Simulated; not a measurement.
# N2V6As2, r2SCANh: a self-consistent calculation at fixed positions

Program: an electronic-structure code (development build), plane waves with its own PAW datasets. The cell is a known structure type with other elements put in, at an estimated volume. It was generated, and needn't be a real material.

## Input

Lengths are in Å, energies in eV and positions fractional. Keys for the starting density, mixing and convergence are left out.

```yaml
crystal:
  lattice:
    - [3.103593, 0.0, 0.0]
    - [1.551796, -5.03044, 0.0]
    - [0.0, 0.0, -7.638926]
  atoms:
    - { symbol: "N", position: [0.5, 0.0, 0.0] }
    - { symbol: "N", position: [0.5, 0.0, 0.5] }
    - { symbol: V, position: [0.1283, 0.7434, 0.948] }
    - { symbol: V, position: [0.8717, 0.2566, 0.448] }
    - { symbol: V, position: [0.8717, 0.2566, 0.052] }
    - { symbol: V, position: [0.1283, 0.7434, 0.552] }
    - { symbol: As, position: [0.756, 0.488, 0.75] }
    - { symbol: As, position: [0.244, 0.512, 0.25] }
    - { symbol: V, position: [0.452, 0.096, 0.75] }
    - { symbol: V, position: [0.548, 0.904, 0.25] }
kpoints:
  mp_grid: { grid: [4, 2, 1], shift: [0, 0, 0] }
magnetization:
  spin_polarized: false
scf:
  occupations: { method: cold, width: 0.0184 }
hamiltonian:
  pseudopotentials: { kind: paw }
  xc: r2scanh
basis:
  ecutwfc: 500
```

## Result

The hybrid ran on the mesh above. Its free energy and density were then corrected to a 6×4×3 mesh, by adding the change that an r2SCAN run showed between the two meshes.

- Free energy: -28002.8408 eV per cell, -2800.2841 eV per atom (its zero depends on the PAW datasets)
- Valence electrons: 118
- k-points at the start of the run: 6
- Spin: not polarised

Electrons near each atom are the smooth valence density's integral over a sphere (radii in Å: N 1.02, V 1.40, As 1.40). The spheres may overlap, only waves up to 11 Å⁻¹ are summed, and the values aren't ionic charges.

| Atom | Electrons |
|---|---|
| N 1 | 5.16 |
| N 2 | 5.16 |
| V 3 | 12.61 |
| V 4 | 12.61 |
| V 5 | 12.61 |
| V 6 | 12.61 |
| As 7 | 14.67 |
| As 8 | 14.67 |
| V 9 | 12.75 |
| V 10 | 12.75 |

Long-wave Fourier components of the smooth valence density, as its integral over the cell times exp(-iG·r), in electrons:

| h k l | d, Å | Re | Im |
|---|---|---|---|
| 0 1 0 | 5.030 | -0.68 | 0.00 |
| 0 1 1 | 4.201 | 0.27 | 0.00 |
| 0 1 -1 | 4.201 | -0.27 | 0.00 |
| 0 0 2 | 3.820 | -3.92 | 0.00 |
| 0 1 2 | 3.042 | 12.0 | 0.00 |
| 0 1 -2 | 3.042 | 12.0 | 0.00 |
| 1 1 0 | 2.966 | 1.36 | 0.00 |
| 1 0 0 | 2.966 | 1.36 | 0.00 |
| 1 1 1 | 2.765 | 7.14 | 0.00 |
| 1 1 -1 | 2.765 | -7.14 | 0.00 |
| 1 0 1 | 2.765 | -7.14 | 0.00 |
| 1 0 -1 | 2.765 | 7.14 | 0.00 |
| 0 2 0 | 2.515 | -0.30 | 0.00 |
| 0 2 1 | 2.389 | 10.9 | 0.00 |

This state isn't known to be the ground state.
